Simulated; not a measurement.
# GdS2Rb, r2SCAN with spin-orbit coupling: a self-consistent calculation at fixed positions

Program: an electronic-structure code (development build), plane waves with its own PAW datasets. The cell is a known structure type with other elements put in, at an estimated volume. It was generated, and needn't be a real material.

## Input

Lengths are in Å, energies in eV and positions fractional. Keys for the starting density, mixing and convergence are left out.

```yaml
crystal:
  lattice:
    - [4.158052, 0.0, 0.0]
    - [-2.079026, 3.600986, 0.0]
    - [-2.079026, 1.200329, 7.518509]
  atoms:
    - { symbol: Gd, position: [0.5, 0.5, 0.5], spin: 7, spin_axis: [-0.26342, 0.15209, 0.95262] }
    - { symbol: S, position: [0.2329, 0.7671, 0.6987] }
    - { symbol: S, position: [0.7671, 0.2329, 0.3013] }
    - { symbol: Rb, position: [0.0, 0.0, 0.0] }
kpoints:
  mp_grid: { grid: [5, 5, 3], shift: [0.5, 0.5, 0.5] }
magnetization:
  noncollinear: true
  spin_orbit: true
scf:
  occupations: { method: fermi_dirac }
hamiltonian:
  pseudopotentials: { kind: paw_fr }
  xc: r2scan
basis:
  ecutwfc: 500
```

## Result

- Free energy: -14420.8515 eV per cell, -3605.2129 eV per atom (its zero depends on the PAW datasets)
- Energy extrapolated to zero smearing: -14420.8515 eV per cell
- Valence electrons: 39
- k-points at the start of the run: 38
- Spin: spinor wavefunctions
- Total spin moment of the cell: about (-1.8, 1.1, 6.6) μB

Electrons near each atom are the smooth valence density's integral over a sphere (radii in Å: Gd 1.40, S 1.32, Rb 1.40). The spheres may overlap, only waves up to 11 Å⁻¹ are summed, and the values aren't ionic charges. The spin moments are the program's own, under a smooth weight round each atom that overlaps its neighbours', so an atom can show some of a neighbour's spin and they needn't add up to the total.

| Atom | Electrons | Spin moment (x, y, z), μB |
|---|---|---|
| Gd 1 | 15.57 | -1.76, 1.02, 6.38 |
| S 2 | 5.39 | 0.01, 0.00, -0.02 |
| S 3 | 5.39 | 0.01, 0.00, -0.02 |
| Rb 4 | 7.49 | 0.00, 0.00, 0.00 |

Long-wave Fourier components of the smooth valence density, as its integral over the cell times exp(-iG·r), in electrons:

| h k l | d, Å | Re | Im |
|---|---|---|---|
| 0 0 1 | 7.519 | -11.8 | 0.00 |
| 0 0 2 | 3.759 | 11.6 | 0.00 |
| 0 1 0 | 3.556 | -5.91 | 0.00 |
| 1 0 0 | 3.556 | -5.91 | 0.00 |
| 1 -1 -1 | 3.556 | -5.91 | 0.00 |
| 0 1 1 | 3.430 | 9.86 | 0.00 |
| 1 0 -1 | 3.430 | 9.86 | 0.00 |
| 1 -1 0 | 3.430 | 9.86 | 0.00 |
| 0 1 -1 | 3.035 | 19.8 | 0.00 |
| 1 0 1 | 3.035 | 19.8 | 0.00 |
| 1 -1 -2 | 3.035 | 19.8 | 0.00 |
| 0 1 2 | 2.814 | -3.53 | 0.00 |
| 1 0 -2 | 2.814 | -3.53 | 0.00 |
| 1 -1 1 | 2.814 | -3.53 | 0.00 |

This state isn't known to be the ground state.
